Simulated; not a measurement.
# InO, r2SCAN: a self-consistent calculation at fixed positions

Program: an electronic-structure code (development build), plane waves with its own PAW datasets. The cell is a known structure type with other elements put in, then strained and with its atoms displaced. It was generated, and needn't be a real material.

## Input

Lengths are in Å, energies in eV and positions fractional. Keys for the starting density, mixing and convergence are left out.

```yaml
crystal:
  lattice:
    - [3.010257, -0.018201, -0.049807]
    - [-0.018201, 3.089491, -0.008625]
    - [-0.049807, -0.008625, 3.077792]
  atoms:
    - { symbol: In, position: [0.45108, 0.465846, 0.567523] }
    - { symbol: O, position: [0.031259, 0.079813, 0.981539] }
kpoints:
  mp_grid: { grid: [6, 6, 6], shift: [0.0, 0.0, 0.0] }
magnetization:
  spin_polarized: false
scf:
  occupations: { method: cold, width: 0.0903 }
  lower_state_search: "off"
hamiltonian:
  pseudopotentials: { kind: paw }
  xc: r2scan
basis:
  ecutwfc: 500
```

## Result

- Free energy: -6178.9447 eV per cell, -3089.4723 eV per atom (its zero depends on the PAW datasets)
- Energy extrapolated to zero smearing: -6178.9443 eV per cell
- Valence electrons: 19
- k-points at the start of the run: 112
- Spin: not polarised

Electrons near each atom are the smooth valence density's integral over a sphere (radii in Å: In 1.40, O 0.95). The spheres may overlap, only waves up to 11 Å⁻¹ are summed, and the values aren't ionic charges.

| Atom | Electrons |
|---|---|
| In 1 | 11.38 |
| O 2 | 5.57 |

Long-wave Fourier components of the smooth valence density, as its integral over the cell times exp(-iG·r), in electrons:

| h k l | d, Å | Re | Im |
|---|---|---|---|
| 0 1 0 | 3.089 | -3.51 | -3.80 |
| 0 0 1 | 3.076 | -2.47 | 3.66 |
| 1 0 0 | 3.009 | -2.76 | -3.13 |
| 1 0 -1 | 2.187 | 7.24 | 2.56 |
| 0 1 -1 | 2.186 | 7.10 | 1.24 |
| 0 1 1 | 2.174 | 8.37 | -2.39 |
| 1 -1 0 | 2.169 | 8.52 | 1.50 |
| 1 1 0 | 2.143 | 7.08 | 0.49 |
| 1 0 1 | 2.117 | 8.39 | -0.87 |
| 1 -1 -1 | 1.789 | -1.11 | -1.54 |
| 1 1 -1 | 1.781 | -0.69 | -5.04 |
| 1 -1 1 | 1.756 | -1.54 | 2.25 |
| 1 1 1 | 1.736 | -1.87 | -1.66 |
| 0 2 0 | 1.545 | 3.78 | -0.29 |

This state isn't known to be the ground state.
